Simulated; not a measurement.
# Ge2Zn2S8Hg4, PBE: a self-consistent calculation at fixed positions

Program: an electronic-structure code (development build), plane waves with its own PAW datasets. The cell is a known structure type with other elements put in, then strained and with its atoms displaced. It was generated, and needn't be a real material.

## Input

Lengths are in Å, energies in eV and positions fractional. Keys for the starting density, mixing and convergence are left out.

```yaml
crystal:
  lattice:
    - [6.69448, 0.032261, 0.002087]
    - [0.033881, 7.027039, -0.088452]
    - [-0.100443, -0.106632, 8.299546]
  atoms:
    - { symbol: Ge, position: [0.797041, 0.30501, 0.006996] }
    - { symbol: Ge, position: [0.331996, 0.658412, 0.515193] }
    - { symbol: Zn, position: [0.314401, 0.188152, 0.765695] }
    - { symbol: Zn, position: [0.807056, 0.818488, 0.268368] }
    - { symbol: S, position: [0.198306, 0.305101, 0.007907] }
    - { symbol: S, position: [0.656426, 0.67573, 0.509654] }
    - { symbol: S, position: [0.691464, 0.180762, 0.783537] }
    - { symbol: S, position: [0.18412, 0.823845, 0.30126] }
    - { symbol: S, position: [0.672452, 0.630896, 0.040755] }
    - { symbol: S, position: [0.182552, 0.355992, 0.536774] }
    - { symbol: S, position: [0.704499, 0.155899, 0.264952] }
    - { symbol: S, position: [0.193792, 0.836813, 0.768189] }
    - { symbol: Hg, position: [0.319273, 0.175881, 0.295542] }
    - { symbol: Hg, position: [0.803493, 0.81839, 0.779811] }
    - { symbol: Hg, position: [0.318165, 0.664281, 0.000216] }
    - { symbol: Hg, position: [0.812562, 0.32415, 0.489572] }
kpoints:
  mp_grid: { grid: [3, 3, 2], shift: [0.0, 0.0, 0.0] }
magnetization:
  spin_polarized: false
scf:
  occupations: { method: cold, width: 0.1148 }
  lower_state_search: "off"
hamiltonian:
  pseudopotentials: { kind: paw }
  xc: pbe
basis:
  ecutwfc: 420
```

## Result

- Free energy: -77699.7402 eV per cell, -4856.2338 eV per atom (its zero depends on the PAW datasets)
- Energy extrapolated to zero smearing: -77699.7391 eV per cell
- Valence electrons: 180
- k-points at the start of the run: 10
- Spin: not polarised

Electrons near each atom are the smooth valence density's integral over a sphere (radii in Å: Ge 1.40, Zn 1.40, S 1.32, Hg 1.40). The spheres may overlap, only waves up to 11 Å⁻¹ are summed, and the values aren't ionic charges.

| Atom | Electrons |
|---|---|
| Ge 1 | 12.96 |
| Ge 2 | 13.05 |
| Zn 3 | 11.18 |
| Zn 4 | 11.09 |
| S 5 | 5.28 |
| S 6 | 5.42 |
| S 7 | 5.43 |
| S 8 | 5.28 |
| S 9 | 5.37 |
| S 10 | 5.39 |
| S 11 | 5.45 |
| S 12 | 5.29 |
| Hg 13 | 18.55 |
| Hg 14 | 18.52 |
| Hg 15 | 18.63 |
| Hg 16 | 18.67 |

Long-wave Fourier components of the smooth valence density, as its integral over the cell times exp(-iG·r), in electrons:

| h k l | d, Å | Re | Im |
|---|---|---|---|
| 0 0 1 | 8.298 | -2.30 | -0.04 |
| 0 1 0 | 7.025 | -4.94 | -2.31 |
| 1 0 0 | 6.694 | -6.15 | 1.60 |
| 0 1 -1 | 5.430 | 12.0 | 11.1 |
| 0 1 1 | 5.296 | -11.1 | 9.35 |
| 1 0 -1 | 5.240 | 4.22 | -6.36 |
| 1 0 1 | 5.181 | -8.91 | 1.06 |
| 1 1 0 | 4.869 | 4.90 | -0.04 |
| 1 -1 0 | 4.824 | 0.89 | 5.08 |
| 1 1 -1 | 4.248 | 10.8 | 5.79 |
| 1 -1 1 | 4.187 | -4.89 | 7.93 |
| 1 -1 -1 | 4.154 | 7.70 | 0.98 |
| 1 1 1 | 4.152 | -0.43 | 7.29 |
| 0 0 2 | 4.149 | 6.90 | 17.9 |

This state isn't known to be the ground state.
